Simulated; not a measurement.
# Lu2Si3GaRu4, r2SCAN: a self-consistent calculation at fixed positions

Program: an electronic-structure code (development build), plane waves with its own PAW datasets. The cell is a crystal's, with a point defect. It was generated, and needn't be a real material.

## Input

Lengths are in Å, energies in eV and positions fractional. Keys for the starting density, mixing and convergence are left out.

```yaml
crystal:
  lattice:
    - [-2.178248, 6.229808, 4.87732]
    - [4.250983, -0.008673, -0.034913]
    - [2.160903, 2.060954, -4.86432]
  atoms:
    - { symbol: Lu, position: [0.024366, 0.018355, 0.990378] }
    - { symbol: Lu, position: [0.504491, 0.021298, 0.495475] }
    - { symbol: Si, position: [0.19633, 0.376628, 0.441448] }
    - { symbol: Si, position: [0.694122, 0.453999, 0.904743] }
    - { symbol: Ga, position: [0.310701, 0.654157, 0.049468] }
    - { symbol: Si, position: [0.802922, 0.603636, 0.585724] }
    - { symbol: Ru, position: [0.38444, 0.210992, 0.909226] }
    - { symbol: Ru, position: [0.879397, 0.24883, 0.378894] }
    - { symbol: Ru, position: [0.091557, 0.742494, 0.602098] }
    - { symbol: Ru, position: [0.62079, 0.822424, 0.121484] }
kpoints:
  mp_grid: { grid: [3, 5, 4], shift: [0.0, 0.0, 0.0] }
magnetization:
  spin_polarized: false
scf:
  occupations: { method: fermi_dirac }
  lower_state_search: "off"
hamiltonian:
  pseudopotentials: { kind: paw }
  xc: r2scan
basis:
  ecutwfc: 500
```

## Result

- Free energy: -58762.7674 eV per cell, -5876.2767 eV per atom (its zero depends on the PAW datasets)
- Energy extrapolated to zero smearing: -58762.6652 eV per cell
- Valence electrons: 139
- k-points at the start of the run: 31
- Spin: not polarised

Electrons near each atom are the smooth valence density's integral over a sphere (radii in Å: Lu 1.40, Si 1.40, Ga 1.40, Ru 1.40). The spheres may overlap, only waves up to 11 Å⁻¹ are summed, and the values aren't ionic charges.

| Atom | Electrons |
|---|---|
| Lu 1 | 22.78 |
| Lu 2 | 22.77 |
| Si 3 | 3.66 |
| Si 4 | 3.85 |
| Ga 5 | 12.91 |
| Si 6 | 4.09 |
| Ru 7 | 15.48 |
| Ru 8 | 15.27 |
| Ru 9 | 15.40 |
| Ru 10 | 15.30 |

Long-wave Fourier components of the smooth valence density, as its integral over the cell times exp(-iG·r), in electrons:

| h k l | d, Å | Re | Im |
|---|---|---|---|
| 1 0 0 | 7.632 | -2.38 | -8.59 |
| 0 0 1 | 5.091 | 8.72 | -4.10 |
| 1 0 -1 | 4.850 | -10.2 | -17.3 |
| 1 -1 -1 | 3.917 | 20.4 | 3.11 |
| 0 1 0 | 3.870 | 35.7 | 2.09 |
| 2 0 0 | 3.816 | 33.5 | -0.14 |
| 1 0 1 | 3.808 | 19.5 | -8.69 |
| 0 1 1 | 3.716 | 2.18 | 4.06 |
| 1 -1 0 | 3.707 | -9.87 | 3.63 |
| 2 0 -1 | 3.518 | -11.2 | -1.86 |
| 2 -1 -1 | 3.292 | 10.0 | -1.37 |
| 1 1 0 | 3.242 | 1.41 | 2.69 |
| 2 -1 0 | 2.974 | 9.84 | -3.95 |
| 1 1 1 | 2.962 | 8.87 | -6.27 |

This state isn't known to be the ground state.
